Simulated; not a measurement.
# KZn4As3, a composed functional: a self-consistent calculation at fixed positions

Program: an electronic-structure code (development build), plane waves with its own PAW datasets. The cell is a known structure type with other elements put in, at an estimated volume. It was generated, and needn't be a real material.

## Input

Lengths are in Å, energies in eV and positions fractional. Keys for the starting density, mixing and convergence are left out.

```yaml
crystal:
  lattice:
    - [4.099494, 0.0, 0.0]
    - [0.0, 4.099494, 0.0]
    - [0.0, 0.0, 10.370132]
  atoms:
    - { symbol: K, position: [0.0, 0.0, 0.5] }
    - { symbol: Zn, position: [0.0, 0.5, 0.15487] }
    - { symbol: Zn, position: [0.5, 0.0, 0.15487] }
    - { symbol: Zn, position: [0.0, 0.5, 0.84513] }
    - { symbol: Zn, position: [0.5, 0.0, 0.84513] }
    - { symbol: As, position: [0.5, 0.5, 0.28373] }
    - { symbol: As, position: [0.5, 0.5, 0.71627] }
    - { symbol: As, position: [0.0, 0.0, 0.0] }
kpoints:
  mp_grid: { grid: [5, 5, 2], shift: [0.0, 0.0, 0.5] }
magnetization:
  spin_polarized: false
scf:
  occupations: { method: fermi_dirac }
  lower_state_search: "off"
hamiltonian:
  pseudopotentials: { kind: paw }
  xc: { exchange: { rpw86: 0.46, slater: 0.54 }, correlation: lda }
basis:
  ecutwfc: 420
```

## Result

- Free energy: -29299.5244 eV per cell, -3662.4405 eV per atom (its zero depends on the PAW datasets)
- Energy extrapolated to zero smearing: -29299.5130 eV per cell
- Valence electrons: 102
- k-points at the start of the run: 6
- Spin: not polarised

Electrons near each atom are the smooth valence density's integral over a sphere (radii in Å: K 1.40, Zn 1.40, As 1.40). The spheres may overlap, only waves up to 11 Å⁻¹ are summed, and the values aren't ionic charges.

| Atom | Electrons |
|---|---|
| K 1 | 7.79 |
| Zn 2 | 11.39 |
| Zn 3 | 11.39 |
| Zn 4 | 11.39 |
| Zn 5 | 11.39 |
| As 6 | 14.24 |
| As 7 | 14.24 |
| As 8 | 14.40 |

Long-wave Fourier components of the smooth valence density, as its integral over the cell times exp(-iG·r), in electrons:

| h k l | d, Å | Re | Im |
|---|---|---|---|
| 0 0 1 | 10.370 | 26.0 | 0.00 |
| 0 0 2 | 5.185 | -19.0 | 0.00 |
| 0 1 0 | 4.099 | -5.83 | 0.00 |
| 1 0 0 | 4.099 | -5.83 | 0.00 |
| 0 1 1 | 3.812 | 10.5 | 0.00 |
| 0 1 -1 | 3.812 | 10.5 | 0.00 |
| 1 0 1 | 3.812 | 10.5 | 0.00 |
| 1 0 -1 | 3.812 | 10.5 | 0.00 |
| 0 0 3 | 3.457 | -16.8 | 0.00 |
| 0 1 2 | 3.216 | 35.2 | 0.00 |
| 0 1 -2 | 3.216 | 35.2 | 0.00 |
| 1 0 2 | 3.216 | 35.2 | 0.00 |
| 1 0 -2 | 3.216 | 35.2 | 0.00 |
| 1 1 0 | 2.899 | 1.46 | 0.00 |

This state isn't known to be the ground state.
